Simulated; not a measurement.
# Si4Sb4, r2SCAN: a self-consistent calculation at fixed positions

Program: an electronic-structure code (development build), plane waves with its own PAW datasets. The cell is a known structure type with other elements put in, at an estimated volume. It was generated, and needn't be a real material.

## Input

Lengths are in Å, energies in eV and positions fractional. Keys for the starting density, mixing and convergence are left out.

```yaml
crystal:
  lattice:
    - [6.285728, 0.0, 0.0]
    - [0.0, 3.631427, 0.0]
    - [0.0, 0.0, 7.094346]
  atoms:
    - { symbol: Si, position: [0.19, 0.25, 0.57] }
    - { symbol: Si, position: [0.31, 0.75, 0.07] }
    - { symbol: Si, position: [0.69, 0.25, 0.93] }
    - { symbol: Si, position: [0.81, 0.75, 0.43] }
    - { symbol: Sb, position: [0.005, 0.25, 0.2] }
    - { symbol: Sb, position: [0.495, 0.75, 0.7] }
    - { symbol: Sb, position: [0.505, 0.25, 0.3] }
    - { symbol: Sb, position: [0.995, 0.75, 0.8] }
kpoints:
  mp_grid: { grid: [3, 5, 3], shift: [0.5, 0.0, 0.0] }
magnetization:
  spin_polarized: false
scf:
  occupations: { method: fermi_dirac }
  lower_state_search: "off"
hamiltonian:
  pseudopotentials: { kind: paw }
  xc: r2scan
basis:
  ecutwfc: 500
```

## Result

- Free energy: -28546.9985 eV per cell, -3568.3748 eV per atom (its zero depends on the PAW datasets)
- Energy extrapolated to zero smearing: -28546.9489 eV per cell
- Valence electrons: 76
- k-points at the start of the run: 12
- Spin: not polarised

Electrons near each atom are the smooth valence density's integral over a sphere (radii in Å: Si 1.40, Sb 1.40). The spheres may overlap, only waves up to 11 Å⁻¹ are summed, and the values aren't ionic charges.

| Atom | Electrons |
|---|---|
| Si 1 | 3.27 |
| Si 2 | 3.27 |
| Si 3 | 3.27 |
| Si 4 | 3.27 |
| Sb 5 | 13.21 |
| Sb 6 | 13.21 |
| Sb 7 | 13.21 |
| Sb 8 | 13.21 |

Long-wave Fourier components of the smooth valence density, as its integral over the cell times exp(-iG·r), in electrons:

| h k l | d, Å | Re | Im |
|---|---|---|---|
| 1 0 1 | 4.705 | 11.3 | 0.00 |
| 1 0 -1 | 4.705 | 11.3 | 0.00 |
| 0 0 2 | 3.547 | -28.5 | 0.00 |
| 0 1 1 | 3.232 | -33.5 | 0.00 |
| 0 1 -1 | 3.232 | 33.5 | 0.00 |
| 2 0 0 | 3.143 | 33.2 | 0.00 |
| 1 0 2 | 3.089 | -4.01 | 0.00 |
| 1 0 -2 | 3.089 | 4.01 | 0.00 |
| 1 1 1 | 2.875 | 2.78 | 0.00 |
| 1 1 -1 | 2.875 | 2.78 | 0.00 |
| 1 -1 1 | 2.875 | -2.78 | 0.00 |
| 1 -1 -1 | 2.875 | -2.78 | 0.00 |
| 2 0 1 | 2.873 | -0.98 | 0.00 |
| 2 0 -1 | 2.873 | 0.98 | 0.00 |

This state isn't known to be the ground state.
